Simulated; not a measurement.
# Al2V4O8, PBE +U: a self-consistent calculation at fixed positions

Program: an electronic-structure code (development build), plane waves with its own PAW datasets. The cell is strained, with displaced atoms. It was generated, and needn't be a real material.

## Input

Lengths are in Å, energies in eV and positions fractional. Keys for the starting density, mixing and convergence are left out.

```yaml
crystal:
  lattice:
    - [-0.085111, 3.902059, 4.125125]
    - [4.09174, -0.1111, 4.151114]
    - [4.202105, 4.038414, -0.221466]
  atoms:
    - { symbol: Al, position: [0.003967, 0.009783, 0.95674] }
    - { symbol: Al, position: [0.238638, 0.249383, 0.238745] }
    - { symbol: V, position: [0.611869, 0.620406, 0.610003] }
    - { symbol: V, position: [0.110936, 0.647021, 0.618798] }
    - { symbol: V, position: [0.6237, 0.602938, 0.117398] }
    - { symbol: V, position: [0.62446, 0.134869, 0.602072] }
    - { symbol: O, position: [0.363372, 0.386728, 0.354932] }
    - { symbol: O, position: [0.339964, 0.906622, 0.897341] }
    - { symbol: O, position: [0.38849, 0.378314, 0.859996] }
    - { symbol: O, position: [0.856366, 0.382539, 0.86018] }
    - { symbol: O, position: [0.840145, 0.432872, 0.352683] }
    - { symbol: O, position: [0.874551, 0.854238, 0.913327] }
    - { symbol: O, position: [0.379335, 0.854687, 0.395142] }
    - { symbol: O, position: [0.873277, 0.860288, 0.377736] }
kpoints:
  mp_grid: { grid: [4, 4, 4], shift: [0.0, 0.5, 0.5] }
magnetization:
  spin_polarized: true
scf:
  occupations: { method: fermi_dirac }
hamiltonian:
  pseudopotentials: { kind: paw }
  xc: pbe
  hubbard: { projectors: atomic, sites: [{ species: V, l: d, u_eff: 2.68 }] }
basis:
  ecutwfc: 420
```

## Result

- Free energy: -17265.9994 eV per cell, -1233.2857 eV per atom (its zero depends on the PAW datasets)
- Energy extrapolated to zero smearing: -17265.9837 eV per cell
- Valence electrons: 106
- k-points at the start of the run: 32
- Spin: collinear
- Total spin moment of the cell: about 0.1 μB

Electrons near each atom are the smooth valence density's integral over a sphere (radii in Å: Al 1.40, V 1.40, O 0.95). The spheres may overlap, only waves up to 11 Å⁻¹ are summed, and the values aren't ionic charges. The spin moments are the program's own, from other spheres that don't overlap.

| Atom | Electrons | Spin moment, μB |
|---|---|---|
| Al 1 | 5.10 | 0.00 |
| Al 2 | 3.31 | 0.00 |
| V 3 | 13.29 | -1.46 |
| V 4 | 12.69 | -1.80 |
| V 5 | 12.85 | 1.47 |
| V 6 | 12.41 | 1.98 |
| O 7 | 5.83 | 0.00 |
| O 8 | 5.85 | -0.01 |
| O 9 | 5.79 | 0.01 |
| O 10 | 5.84 | 0.02 |
| O 11 | 5.87 | -0.03 |
| O 12 | 5.89 | -0.01 |
| O 13 | 5.85 | 0.00 |
| O 14 | 5.76 | 0.01 |

Long-wave Fourier components of the smooth valence density, as the integral over the cell of the density times exp(-iG·r), in electrons:

| h k l | d, Å | Re | Im |
|---|---|---|---|
| 0 0 1 | 4.971 | -14.1 | 11.0 |
| 0 1 0 | 4.805 | -16.4 | 15.3 |
| 1 0 0 | 4.756 | -14.0 | 14.0 |
| 1 1 1 | 4.634 | -11.6 | -12.1 |
| 1 1 0 | 4.240 | 3.32 | 0.25 |
| 0 1 1 | 4.186 | 1.87 | -0.35 |
| 1 0 1 | 4.021 | 3.60 | 0.14 |
| 1 0 -1 | 3.050 | 1.14 | -1.45 |
| 0 1 -1 | 3.008 | 0.16 | -3.43 |
| 1 2 1 | 2.913 | -0.17 | -4.22 |
| 1 1 2 | 2.906 | 1.28 | -2.36 |
| 1 -1 0 | 2.894 | 1.86 | -7.89 |
| 2 1 1 | 2.834 | 0.69 | -1.34 |
| 1 1 -1 | 2.620 | 9.34 | -12.4 |

This state isn't known to be the ground state.
